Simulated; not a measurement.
# Tb2Si2Co2, a composed functional: a self-consistent calculation at fixed positions

Program: an electronic-structure code (development build), plane waves with its own PAW datasets. The cell is a known structure type with other elements put in, at an estimated volume. It was generated, and needn't be a real material.

## Input

Lengths are in Å, energies in eV and positions fractional. Keys for the starting density, mixing and convergence are left out.

```yaml
crystal:
  lattice:
    - [4.11949419, 0.0, 0.0]
    - [0.0, 4.11949419, 0.0]
    - [0.0, 0.0, 6.68129501]
  atoms:
    - { symbol: Tb, position: [0.25, 0.25, 0.679] }
    - { symbol: Tb, position: [0.75, 0.75, 0.321] }
    - { symbol: Si, position: [0.25, 0.25, 0.175] }
    - { symbol: Si, position: [0.75, 0.75, 0.825] }
    - { symbol: Co, position: [0.75, 0.25, 0.0] }
    - { symbol: Co, position: [0.25, 0.75, 0.0] }
kpoints:
  mp_grid: { grid: [5, 5, 3], shift: [0.5, 0.5, 0.0] }
magnetization:
  spin_polarized: false
scf:
  occupations: { method: gaussian, width: 0.1888 }
  lower_state_search: "off"
hamiltonian:
  pseudopotentials: { kind: paw }
  xc:
    exchange: { pbe: { weight: 1.0, kappa: 1.246, mu: 0.1401 } }
    correlation: pbe
basis:
  ecutwfc: 420
```

## Result

- Free energy: -31131.6918 eV per cell, -5188.6153 eV per atom (its zero depends on the PAW datasets)
- Energy extrapolated to zero smearing: -31131.0648 eV per cell
- Valence electrons: 80
- k-points at the start of the run: 12
- Spin: not polarised

Electrons near each atom are the smooth valence density's integral over a sphere (radii in Å: Tb 1.40, Si 1.40, Co 1.39). The spheres may overlap, only waves up to 11 Å⁻¹ are summed, and the values aren't ionic charges.

| Atom | Electrons |
|---|---|
| Tb 1 | 16.89 |
| Tb 2 | 16.89 |
| Si 3 | 3.54 |
| Si 4 | 3.54 |
| Co 5 | 16.92 |
| Co 6 | 16.92 |

Long-wave Fourier components of the smooth valence density, as its integral over the cell times exp(-iG·r), in electrons:

| h k l | d, Å | Re | Im |
|---|---|---|---|
| 0 0 1 | 6.681 | 20.2 | 0.00 |
| 0 1 1 | 3.506 | 20.6 | 0.00 |
| 0 1 -1 | 3.506 | -20.6 | 0.00 |
| 1 0 1 | 3.506 | 20.6 | 0.00 |
| 1 0 -1 | 3.506 | -20.6 | 0.00 |
| 0 0 2 | 3.341 | 8.82 | 0.00 |
| 1 1 0 | 2.913 | 0.19 | 0.00 |
| 1 -1 0 | 2.913 | -0.19 | 0.00 |
| 1 1 1 | 2.670 | 32.1 | 0.00 |
| 1 1 -1 | 2.670 | 32.1 | 0.00 |
| 1 -1 1 | 2.670 | -32.1 | 0.00 |
| 1 -1 -1 | 2.670 | -32.1 | 0.00 |
| 0 1 2 | 2.595 | -17.0 | 0.00 |
| 0 1 -2 | 2.595 | 17.0 | 0.00 |

This state isn't known to be the ground state.
